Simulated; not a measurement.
# K2La2Ti2O8, PBE: a self-consistent calculation at fixed positions

Program: an electronic-structure code (development build), plane waves with its own PAW datasets. The cell is a slab in vacuum. It was generated, and needn't be a real material.

## Input

Lengths are in Å, energies in eV and positions fractional. Keys for the starting density, mixing and convergence are left out.

```yaml
crystal:
  lattice:
    - [3.882823, 0.0, 0.0]
    - [-0.051695, 4.056543, 0.0]
    - [0.0, 0.0, 22.758641]
  atoms:
    - { symbol: K, position: [0.250282, 0.281876, 0.062422] }
    - { symbol: K, position: [0.759442, 0.705929, 0.550203] }
    - { symbol: La, position: [0.219876, 0.238338, 0.245156] }
    - { symbol: La, position: [0.738758, 0.719277, 0.366191] }
    - { symbol: Ti, position: [0.735769, 0.789139, 0.146371] }
    - { symbol: Ti, position: [0.255289, 0.204766, 0.465153] }
    - { symbol: O, position: [0.762083, 0.223742, 0.163603] }
    - { symbol: O, position: [0.27157, 0.750782, 0.170598] }
    - { symbol: O, position: [0.224273, 0.777603, 0.441908] }
    - { symbol: O, position: [0.740202, 0.230805, 0.449292] }
    - { symbol: O, position: [0.22105, 0.246965, 0.554055] }
    - { symbol: O, position: [0.770777, 0.769144, 0.064292] }
    - { symbol: O, position: [0.211503, 0.247435, 0.34436] }
    - { symbol: O, position: [0.723136, 0.713056, 0.269347] }
kpoints:
  mp_grid: { grid: [5, 5, 1], shift: [0.5, 0.0, 0.0] }
magnetization:
  spin_polarized: false
scf:
  occupations: { method: fermi_dirac }
  lower_state_search: "off"
hamiltonian:
  pseudopotentials: { kind: paw }
  xc: pbe
basis:
  ecutwfc: 420
```

## Result

- Free energy: -25134.1112 eV per cell, -1795.2937 eV per atom (its zero depends on the PAW datasets)
- Energy extrapolated to zero smearing: -25134.1111 eV per cell
- Valence electrons: 112
- k-points at the start of the run: 13
- Spin: not polarised

Electrons near each atom are the smooth valence density's integral over a sphere (radii in Å: K 1.40, La 1.40, Ti 1.40, O 0.95). The spheres may overlap, only waves up to 11 Å⁻¹ are summed, and the values aren't ionic charges.

| Atom | Electrons |
|---|---|
| K 1 | 7.86 |
| K 2 | 7.87 |
| La 3 | 8.19 |
| La 4 | 8.22 |
| Ti 5 | 11.85 |
| Ti 6 | 11.61 |
| O 7 | 5.71 |
| O 8 | 5.70 |
| O 9 | 5.71 |
| O 10 | 5.70 |
| O 11 | 5.51 |
| O 12 | 5.58 |
| O 13 | 5.60 |
| O 14 | 5.62 |

Long-wave Fourier components of the smooth valence density, as its integral over the cell times exp(-iG·r), in electrons:

| h k l | d, Å | Re | Im |
|---|---|---|---|
| 0 0 1 | 22.759 | -21.0 | -57.0 |
| 0 0 2 | 11.379 | 13.1 | -11.8 |
| 0 0 3 | 7.586 | -24.5 | -13.8 |
| 0 0 4 | 5.690 | -1.17 | 0.43 |
| 0 0 5 | 4.552 | -2.26 | 0.71 |
| 0 1 0 | 4.056 | 2.95 | -0.26 |
| 0 1 1 | 3.994 | 3.80 | 7.63 |
| 0 1 -1 | 3.994 | -4.27 | 12.0 |
| 1 0 0 | 3.882 | 2.17 | 0.28 |
| 1 0 1 | 3.827 | 1.93 | 9.73 |
| 1 0 -1 | 3.827 | -5.30 | 9.77 |
| 0 1 2 | 3.821 | 9.63 | -8.86 |
| 0 1 -2 | 3.821 | -6.62 | -7.26 |
| 0 0 6 | 3.793 | -1.63 | -0.41 |

This state isn't known to be the ground state.
